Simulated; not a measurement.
# Ta4O10, a composed functional: a self-consistent calculation at fixed positions

Program: an electronic-structure code (development build), plane waves with its own PAW datasets. The cell is strained, with displaced atoms. It was generated, and needn't be a real material.

## Input

Lengths are in Å, energies in eV and positions fractional. Keys for the starting density, mixing and convergence are left out.

```yaml
crystal:
  lattice:
    - [6.44063484, 2.42937888, 0.0159426]
    - [6.44599751, -2.44350488, 0.01140093]
    - [1.36128714, -0.00651756, -5.41054921]
  atoms:
    - { symbol: Ta, position: [0.39397845, 0.89350417, 0.74297136] }
    - { symbol: Ta, position: [0.10627497, 0.62183736, 0.76158239] }
    - { symbol: Ta, position: [0.60298769, 0.10741449, 0.26069233] }
    - { symbol: Ta, position: [0.89875004, 0.3852887, 0.23563769] }
    - { symbol: O, position: [0.11751484, 0.87345133, 0.76365171] }
    - { symbol: O, position: [0.89393413, 0.09857672, 0.24625415] }
    - { symbol: O, position: [0.44218771, 0.33719711, 0.01117648] }
    - { symbol: O, position: [0.64910119, 0.57260912, 0.48795857] }
    - { symbol: O, position: [0.5691141, 0.6600585, 0.99235942] }
    - { symbol: O, position: [0.3351547, 0.44494294, 0.51969154] }
    - { symbol: O, position: [0.71955876, 0.88177246, 0.64177975] }
    - { symbol: O, position: [0.1296881, 0.27703175, 0.86453792] }
    - { symbol: O, position: [0.26633514, 0.14158418, 0.360321] }
    - { symbol: O, position: [0.86659545, 0.73277921, 0.14405341] }
kpoints:
  mp_grid: { grid: [4, 4, 4], shift: [0.0, 0.5, 0.0] }
magnetization:
  spin_polarized: false
scf:
  occupations: { method: cold, width: 0.0128 }
  lower_state_search: "off"
hamiltonian:
  pseudopotentials: { kind: paw }
  xc: { exchange: r2scan, correlation: pbesol }
basis:
  ecutwfc: 500
```

## Result

- Free energy: -45541.2078 eV per cell, -3252.9434 eV per atom (its zero depends on the PAW datasets)
- Energy extrapolated to zero smearing: -45541.2078 eV per cell
- Valence electrons: 112
- k-points at the start of the run: 32
- Spin: not polarised

Electrons near each atom are the smooth valence density's integral over a sphere (radii in Å: Ta 1.40, O 0.95). The spheres may overlap, only waves up to 11 Å⁻¹ are summed, and the values aren't ionic charges.

| Atom | Electrons |
|---|---|
| Ta 1 | 12.16 |
| Ta 2 | 12.66 |
| Ta 3 | 12.44 |
| Ta 4 | 12.06 |
| O 5 | 5.91 |
| O 6 | 5.81 |
| O 7 | 6.02 |
| O 8 | 5.92 |
| O 9 | 6.00 |
| O 10 | 6.03 |
| O 11 | 5.85 |
| O 12 | 5.84 |
| O 13 | 5.88 |
| O 14 | 5.86 |

Long-wave Fourier components of the smooth valence density, as its integral over the cell times exp(-iG·r), in electrons:

| h k l | d, Å | Re | Im |
|---|---|---|---|
| 1 1 0 | 6.252 | -12.1 | 1.16 |
| 0 0 1 | 5.413 | 1.19 | 0.01 |
| 1 1 1 | 4.693 | -0.49 | 0.45 |
| 0 1 0 | 4.543 | -0.70 | 1.00 |
| 1 0 0 | 4.538 | -1.81 | -0.55 |
| 1 1 -1 | 3.676 | 0.91 | -1.21 |
| 0 1 1 | 3.644 | -26.9 | -0.46 |
| 1 0 1 | 3.635 | 27.2 | -0.35 |
| 1 0 -1 | 3.339 | -18.8 | 0.91 |
| 0 1 -1 | 3.336 | 20.6 | 0.21 |
| 1 2 0 | 3.170 | 1.12 | 2.35 |
| 2 1 0 | 3.165 | 3.59 | -0.14 |
| 2 2 0 | 3.126 | -26.0 | 2.04 |
| 2 2 1 | 3.045 | -1.81 | 0.04 |

This state isn't known to be the ground state.
